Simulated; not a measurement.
# V2O8Cs4Na2, PBE: a self-consistent calculation at fixed positions

Program: an electronic-structure code (development build), plane waves with its own PAW datasets. The cell is strained, with displaced atoms. It was generated, and needn't be a real material.

## Input

Lengths are in Å, energies in eV and positions fractional. Keys for the starting density, mixing and convergence are left out.

```yaml
crystal:
  lattice:
    - [8.387037, -0.028375, 0.133799]
    - [-0.021105, 6.319086, 0.010568]
    - [-0.187079, 0.011353, 6.206835]
  atoms:
    - { symbol: V, position: [0.227666, 0.270109, 0.286662] }
    - { symbol: V, position: [0.764311, 0.744578, 0.714357] }
    - { symbol: O, position: [0.460174, 0.256997, 0.308952] }
    - { symbol: O, position: [0.562283, 0.744212, 0.702897] }
    - { symbol: Cs, position: [0.493203, 0.260716, 0.814772] }
    - { symbol: Cs, position: [0.503717, 0.75227, 0.215834] }
    - { symbol: O, position: [0.169474, 0.254795, 0.537913] }
    - { symbol: O, position: [0.83727, 0.765511, 0.443289] }
    - { symbol: Na, position: [0.036627, 0.273834, 0.886408] }
    - { symbol: Na, position: [0.976744, 0.744767, 0.13891] }
    - { symbol: O, position: [0.83365, 0.520472, 0.839983] }
    - { symbol: O, position: [0.163705, 0.040216, 0.145749] }
    - { symbol: O, position: [0.171508, 0.482493, 0.130873] }
    - { symbol: O, position: [0.810698, 0.978769, 0.832658] }
    - { symbol: Cs, position: [0.819317, 0.274732, 0.35438] }
    - { symbol: Cs, position: [0.172022, 0.752482, 0.67031] }
kpoints:
  mp_grid: { grid: [2, 3, 3], shift: [0.5, 0.5, 0.0] }
magnetization:
  spin_polarized: false
scf:
  occupations: { method: fermi_dirac }
  lower_state_search: "off"
hamiltonian:
  pseudopotentials: { kind: paw }
  xc: pbe
basis:
  ecutwfc: 420
```

## Result

- Free energy: -36034.1913 eV per cell, -2252.1370 eV per atom (its zero depends on the PAW datasets)
- Energy extrapolated to zero smearing: -36034.1913 eV per cell
- Valence electrons: 128
- k-points at the start of the run: 9
- Spin: not polarised

Electrons near each atom are the smooth valence density's integral over a sphere (radii in Å: V 1.40, O 0.95, Cs 1.40, Na 1.40). The spheres may overlap, only waves up to 11 Å⁻¹ are summed, and the values aren't ionic charges.

| Atom | Electrons |
|---|---|
| V 1 | 14.37 |
| V 2 | 14.74 |
| O 3 | 5.53 |
| O 4 | 5.68 |
| Cs 5 | 6.70 |
| Cs 6 | 6.70 |
| O 7 | 5.74 |
| O 8 | 5.64 |
| Na 9 | 8.38 |
| Na 10 | 8.37 |
| O 11 | 5.69 |
| O 12 | 5.63 |
| O 13 | 5.70 |
| O 14 | 5.68 |
| Cs 15 | 6.70 |
| Cs 16 | 6.70 |

Long-wave Fourier components of the smooth valence density, as its integral over the cell times exp(-iG·r), in electrons:

| h k l | d, Å | Re | Im |
|---|---|---|---|
| 1 0 0 | 8.387 | 16.6 | 0.50 |
| 0 1 0 | 6.319 | -4.79 | -0.34 |
| 0 0 1 | 6.209 | 1.65 | -0.23 |
| 1 -1 0 | 5.063 | 28.6 | 1.37 |
| 1 1 0 | 5.031 | -31.7 | 1.63 |
| 1 0 -1 | 5.024 | 34.0 | -1.45 |
| 1 0 1 | 4.957 | -17.9 | -3.35 |
| 0 1 1 | 4.437 | -18.7 | -0.66 |
| 0 1 -1 | 4.421 | 16.2 | -1.37 |
| 2 0 0 | 4.194 | -9.99 | -3.96 |
| 1 -1 -1 | 3.946 | -2.29 | 1.27 |
| 1 1 -1 | 3.920 | -1.87 | 0.78 |
| 1 -1 1 | 3.902 | -12.4 | 0.20 |
| 1 1 1 | 3.898 | 10.6 | -1.04 |

This state isn't known to be the ground state.
